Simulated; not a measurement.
# Ca2NiGa4, r2SCAN: a self-consistent calculation at fixed positions

Program: an electronic-structure code (development build), plane waves with its own PAW datasets. The cell is a crystal's, with a point defect. It was generated, and needn't be a real material.

## Input

Lengths are in Å, energies in eV and positions fractional. Keys for the starting density, mixing and convergence are left out.

```yaml
crystal:
  lattice:
    - [4.044499, 0.012088, 0.006039]
    - [2.006813, -5.241422, -0.034477]
    - [-0.010357, -0.050357, -6.808289]
  atoms:
    - { symbol: Ca, position: [0.475268, 0.104136, 0.2705] }
    - { symbol: Ca, position: [0.569396, 0.887795, 0.765611] }
    - { symbol: Ni, position: [0.258319, 0.430093, 0.751513] }
    - { symbol: Ga, position: [0.155734, 0.684755, 0.431755] }
    - { symbol: Ga, position: [0.860747, 0.312279, 0.948287] }
    - { symbol: Ga, position: [0.82871, 0.328857, 0.552524] }
    - { symbol: Ga, position: [0.143514, 0.682479, 0.049668] }
kpoints:
  mp_grid: { grid: [5, 4, 3], shift: [0.0, 0.0, 0.0] }
magnetization:
  spin_polarized: false
scf:
  occupations: { method: fermi_dirac }
  lower_state_search: "off"
hamiltonian:
  pseudopotentials: { kind: paw }
  xc: r2scan
basis:
  ecutwfc: 500
```

## Result

- Free energy: -24652.4049 eV per cell, -3521.7721 eV per atom (its zero depends on the PAW datasets)
- Energy extrapolated to zero smearing: -24652.3420 eV per cell
- Valence electrons: 90
- k-points at the start of the run: 31
- Spin: not polarised

Electrons near each atom are the smooth valence density's integral over a sphere (radii in Å: Ca 1.40, Ni 1.38, Ga 1.40). The spheres may overlap, only waves up to 11 Å⁻¹ are summed, and the values aren't ionic charges.

| Atom | Electrons |
|---|---|
| Ca 1 | 8.44 |
| Ca 2 | 8.47 |
| Ni 3 | 17.83 |
| Ga 4 | 11.97 |
| Ga 5 | 12.04 |
| Ga 6 | 12.06 |
| Ga 7 | 12.03 |

Long-wave Fourier components of the smooth valence density, as its integral over the cell times exp(-iG·r), in electrons:

| h k l | d, Å | Re | Im |
|---|---|---|---|
| 0 0 1 | 6.808 | 0.42 | 16.1 |
| 0 1 0 | 5.247 | -21.5 | -6.38 |
| 0 1 1 | 4.185 | 11.2 | -13.2 |
| 0 1 -1 | 4.127 | -10.6 | 14.8 |
| 1 0 0 | 3.781 | 10.1 | -12.8 |
| 1 1 0 | 3.766 | 2.70 | 15.4 |
| 0 0 2 | 3.404 | 3.15 | 4.67 |
| 1 0 -1 | 3.317 | 2.33 | 0.23 |
| 1 1 1 | 3.299 | 1.22 | -6.49 |
| 1 0 1 | 3.295 | 2.73 | -1.63 |
| 1 1 -1 | 3.292 | -3.63 | 6.28 |
| 0 1 2 | 2.875 | -8.27 | 6.19 |
| 0 1 -2 | 2.837 | -6.19 | 2.86 |
| 1 -1 0 | 2.654 | -32.4 | 11.0 |

This state isn't known to be the ground state.
